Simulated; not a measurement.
# C2Ce, PBEsol with spin-orbit coupling: a self-consistent calculation at fixed positions

Program: an electronic-structure code (development build), plane waves with its own PAW datasets. The cell is a known structure type with other elements put in, then strained and with its atoms displaced. It was generated, and needn't be a real material.

## Input

Lengths are in Å, energies in eV and positions fractional. Keys for the starting density, mixing and convergence are left out.

```yaml
crystal:
  lattice:
    - [-0.071353, 3.853269, 0.181847]
    - [4.056906, -0.071353, 0.064169]
    - [1.939107, 1.738864, -3.111911]
  atoms:
    - { symbol: C, position: [0.358743, 0.362152, 0.208854] }
    - { symbol: C, position: [0.580061, 0.576246, 0.833135] }
    - { symbol: Ce, position: [0.025019, 0.025147, 0.001508], spin: 1, spin_axis: [0.47784, 0.4285, -0.76685] }
kpoints:
  mp_grid: { grid: [5, 5, 6], shift: [0.5, 0.0, 0.5] }
magnetization:
  noncollinear: true
  spin_orbit: true
scf:
  occupations: { method: fermi_dirac }
hamiltonian:
  pseudopotentials: { kind: paw_fr }
  xc: pbesol
basis:
  ecutwfc: 420
```

## Result

- Free energy: -6983.7359 eV per cell, -2327.9120 eV per atom (its zero depends on the PAW datasets)
- Energy extrapolated to zero smearing: -6983.6452 eV per cell
- Valence electrons: 20
- k-points at the start of the run: 150
- Spin: spinor wavefunctions
- Total spin moment of the cell: about (0.0, 0.1, -0.6) μB

Electrons near each atom are the smooth valence density's integral over a sphere (radii in Å: C 1.06, Ce 1.40). The spheres may overlap, only waves up to 11 Å⁻¹ are summed, and the values aren't ionic charges. The spin moments are the program's own, under a smooth weight round each atom that overlaps its neighbours', so an atom can show some of a neighbour's spin and they needn't add up to the total.

| Atom | Electrons | Spin moment (x, y, z), μB |
|---|---|---|
| C 1 | 4.33 | 0.00, 0.00, -0.02 |
| C 2 | 4.27 | 0.00, 0.00, -0.01 |
| Ce 3 | 9.29 | 0.03, 0.04, -0.45 |

Long-wave Fourier components of the smooth valence density, as its integral over the cell times exp(-iG·r), in electrons:

| h k l | d, Å | Re | Im |
|---|---|---|---|
| 0 1 0 | 3.486 | 1.49 | -1.73 |
| 1 0 0 | 3.445 | 1.54 | -1.68 |
| 0 1 1 | 3.378 | 0.75 | -1.21 |
| 0 0 1 | 3.223 | 6.79 | -0.28 |
| 1 0 1 | 3.168 | 0.49 | -1.11 |
| 1 -1 0 | 2.842 | 8.72 | -0.01 |
| 1 1 1 | 2.735 | 7.73 | -0.14 |
| 1 1 0 | 2.186 | 2.57 | -0.47 |
| 1 -1 -1 | 2.182 | 3.20 | 0.18 |
| 1 -1 1 | 2.085 | 2.92 | -0.19 |
| 0 2 1 | 2.026 | 3.95 | 0.14 |
| 1 1 2 | 1.997 | 2.81 | -0.35 |
| 1 0 -1 | 1.956 | 1.95 | -0.04 |
| 0 1 -1 | 1.926 | 1.77 | -0.05 |

This state isn't known to be the ground state. An open f shell has many self-consistent states, and a run often ends in a higher one.
